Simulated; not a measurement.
# Sn5Mg10Li3GdBi2, BLYP: a self-consistent calculation at fixed positions

Program: an electronic-structure code (development build), plane waves with its own PAW datasets. The cell is a stack of two films. It was generated, and needn't be a real material.

## Input

Lengths are in Å, energies in eV and positions fractional. Keys for the starting density, mixing and convergence are left out.

```yaml
crystal:
  lattice:
    - [4.817567, -0.072058, -0.080608]
    - [-2.471188, 4.245927, 0.053783]
    - [-0.475921, 0.09189, 28.402092]
  atoms:
    - { symbol: Sn, position: [0.862257, 0.659116, 0.073268], spin: 0.97 }
    - { symbol: Sn, position: [0.173655, 0.300064, 0.215679], spin: 0.97 }
    - { symbol: Sn, position: [0.514989, 0.92931, 0.365542], spin: 0.97 }
    - { symbol: Sn, position: [0.831353, 0.581418, 0.503644], spin: 0.97 }
    - { symbol: Sn, position: [0.191034, 0.279329, 0.658879], spin: 0.97 }
    - { symbol: Mg, position: [0.221279, 0.310995, 0.10854], spin: 0.97 }
    - { symbol: Mg, position: [0.517138, 0.94397, 0.25416], spin: 0.97 }
    - { symbol: Mg, position: [0.862434, 0.608602, 0.395947], spin: 0.97 }
    - { symbol: Mg, position: [0.217733, 0.260994, 0.550681], spin: 0.97 }
    - { symbol: Mg, position: [0.4933, 0.956297, 0.690691], spin: 0.97 }
    - { symbol: Mg, position: [0.504438, 0.917514, 0.035089], spin: 0.97 }
    - { symbol: Mg, position: [0.854782, 0.616427, 0.184716], spin: 0.97 }
    - { symbol: Mg, position: [0.16859, 0.245821, 0.326222], spin: 0.97 }
    - { symbol: Mg, position: [0.504492, 0.931462, 0.475831], spin: 0.97 }
    - { symbol: Mg, position: [0.885654, 0.617614, 0.617836], spin: 0.97 }
    - { symbol: Li, position: [0.635009, 0.69222, 0.938456], spin: 0.97 }
    - { symbol: Li, position: [0.970358, 0.366743, 0.867336], spin: 0.97 }
    - { symbol: Li, position: [0.299558, 0.01726, 0.90395], spin: 0.97 }
    - { symbol: Gd, position: [0.331047, 0.041953, 0.771673], spin: 0.97 }
    - { symbol: Bi, position: [0.632629, 0.685751, 0.838628], spin: 0.97 }
    - { symbol: Bi, position: [0.975064, 0.366082, 0.96478], spin: 0.97 }
kpoints:
  mp_grid: { grid: [4, 4, 1], shift: [0.5, 0.0, 0.0] }
magnetization:
  spin_polarized: true
scf:
  occupations: { method: cold, width: 0.0288 }
  lower_state_search: "off"
hamiltonian:
  pseudopotentials: { kind: paw }
  xc: blyp
basis:
  ecutwfc: 420
```

## Result

- Free energy: -84294.4382 eV per cell, -4014.0209 eV per atom (its zero depends on the PAW datasets)
- Valence electrons: 227
- Spin: collinear

Electrons near each atom are the smooth valence density's integral over a sphere (radii in Å: Sn 1.40, Mg 1.40, Li 1.40, Gd 1.40, Bi 1.40). The spheres may overlap, only waves up to 11 Å⁻¹ are summed, and the values aren't ionic charges. The spin moments are the program's own, from other spheres that don't overlap.

| Atom | Electrons | Spin moment, μB |
|---|---|---|
| Sn 1 | 12.37 | -0.02 |
| Sn 2 | 12.41 | 0.00 |
| Sn 3 | 12.41 | 0.00 |
| Sn 4 | 12.39 | 0.00 |
| Sn 5 | 12.37 | 0.00 |
| Mg 6 | 8.83 | 0.00 |
| Mg 7 | 8.81 | 0.00 |
| Mg 8 | 8.84 | 0.00 |
| Mg 9 | 8.78 | 0.00 |
| Mg 10 | 9.07 | -0.03 |
| Mg 11 | 8.84 | 0.00 |
| Mg 12 | 8.85 | -0.01 |
| Mg 13 | 8.80 | 0.00 |
| Mg 14 | 8.83 | 0.00 |
| Mg 15 | 8.81 | -0.01 |
| Li 16 | 2.68 | 0.00 |
| Li 17 | 2.68 | 0.00 |
| Li 18 | 2.45 | 0.00 |
| Gd 19 | 15.72 | -6.75 |
| Bi 20 | 13.00 | 0.03 |
| Bi 21 | 12.98 | -0.01 |

Long-wave Fourier components of the smooth valence density, as its integral over the cell times exp(-iG·r), in electrons:

| h k l | d, Å | Re | Im |
|---|---|---|---|
| 0 0 1 | 28.390 | -4.79 | -4.35 |
| 0 0 2 | 14.195 | -2.74 | -6.65 |
| 0 0 3 | 9.463 | 2.20 | -7.72 |
| 0 0 4 | 7.098 | 3.08 | -4.35 |
| 0 0 5 | 5.678 | 5.34 | -9.42 |
| 0 0 6 | 4.732 | 16.5 | -14.9 |
| 1 -1 0 | 4.233 | 0.82 | -5.24 |
| 0 1 0 | 4.208 | -1.07 | 1.47 |
| 1 -1 -1 | 4.207 | -10.4 | 9.82 |
| 1 -1 1 | 4.167 | 14.1 | 13.3 |
| 0 1 1 | 4.166 | -7.01 | 8.06 |
| 0 1 -1 | 4.160 | -8.12 | -7.80 |
| 1 0 0 | 4.126 | -2.00 | -6.86 |
| 1 0 -1 | 4.099 | 0.11 | 13.4 |

This state isn't known to be the ground state.
